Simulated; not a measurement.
# Ca2Cr2O4, r2SCAN +U: a self-consistent calculation at fixed positions

Program: an electronic-structure code (development build), plane waves with its own PAW datasets. The cell is a known structure type with other elements put in, at an estimated volume. It was generated, and needn't be a real material.

## Input

Lengths are in Å, energies in eV and positions fractional. Keys for the starting density, mixing and convergence are left out.

```yaml
crystal:
  lattice:
    - [3.955866, 3.955866, 0.0]
    - [0.0, 3.955866, 3.410433]
    - [3.955866, 0.0, 3.410433]
  atoms:
    - { symbol: Ca, position: [0.25, 0.25, 0.25] }
    - { symbol: Ca, position: [0.75, 0.75, 0.75] }
    - { symbol: Cr, position: [0.0, 0.0, 0.0], spin: 3.0 }
    - { symbol: Cr, position: [0.5, 0.5, 0.5], spin: 3.0 }
    - { symbol: O, position: [0.25, 0.75, 0.25] }
    - { symbol: O, position: [0.75, 0.25, 0.75] }
    - { symbol: O, position: [0.25, 0.25, 0.75] }
    - { symbol: O, position: [0.75, 0.75, 0.25] }
kpoints:
  mp_grid: { grid: [4, 4, 4], shift: [0.0, 0.5, 0.5] }
magnetization:
  spin_polarized: true
scf:
  occupations: { method: fermi_dirac }
hamiltonian:
  pseudopotentials: { kind: paw }
  xc: r2scan
  hubbard:
    projectors: all-electron-ortho-atomic
    sites: [{ species: Cr, l: d, u: 7.51, j: 0.51 }]
    double_counting: amf
basis:
  ecutwfc: 500
```

## Result

- Free energy: -12703.0571 eV per cell, -1587.8821 eV per atom (its zero depends on the PAW datasets)
- Energy extrapolated to zero smearing: -12703.0571 eV per cell
- Valence electrons: 72
- k-points at the start of the run: 32 (the crystal's symmetry wasn't imposed)
- Spin: collinear, with every site's spin moment under 0.01 μB

Electrons near each atom are the smooth valence density's integral over a sphere (radii in Å: Ca 1.40, Cr 1.40, O 0.95). The spheres may overlap, only waves up to 11 Å⁻¹ are summed, and the values aren't ionic charges.

| Atom | Electrons |
|---|---|
| Ca 1 | 8.41 |
| Ca 2 | 8.41 |
| Cr 3 | 13.73 |
| Cr 4 | 13.73 |
| O 5 | 5.76 |
| O 6 | 5.76 |
| O 7 | 5.76 |
| O 8 | 5.76 |

Long-wave Fourier components of the smooth valence density, as its integral over the cell times exp(-iG·r), in electrons:

| h k l | d, Å | Re | Im |
|---|---|---|---|
| 1 0 1 | 3.956 | 7.86 | 0.00 |
| 1 1 0 | 3.956 | 7.86 | 0.00 |
| 0 1 1 | 3.410 | 27.5 | 0.00 |
| 0 1 -1 | 2.797 | 10.9 | 0.00 |
| 2 1 1 | 2.797 | 10.9 | 0.00 |
| 1 0 -1 | 2.583 | 26.6 | 0.00 |
| 1 1 2 | 2.583 | 26.6 | 0.00 |
| 1 2 1 | 2.583 | 26.6 | 0.00 |
| 1 -1 0 | 2.583 | 26.6 | 0.00 |
| 0 0 2 | 2.163 | -6.98 | 0.00 |
| 0 2 0 | 2.163 | -6.98 | 0.00 |
| 2 0 0 | 2.163 | -6.98 | 0.00 |
| 2 2 2 | 2.163 | -6.98 | 0.00 |
| 2 0 2 | 1.978 | 32.4 | 0.00 |

This state isn't known to be the ground state.
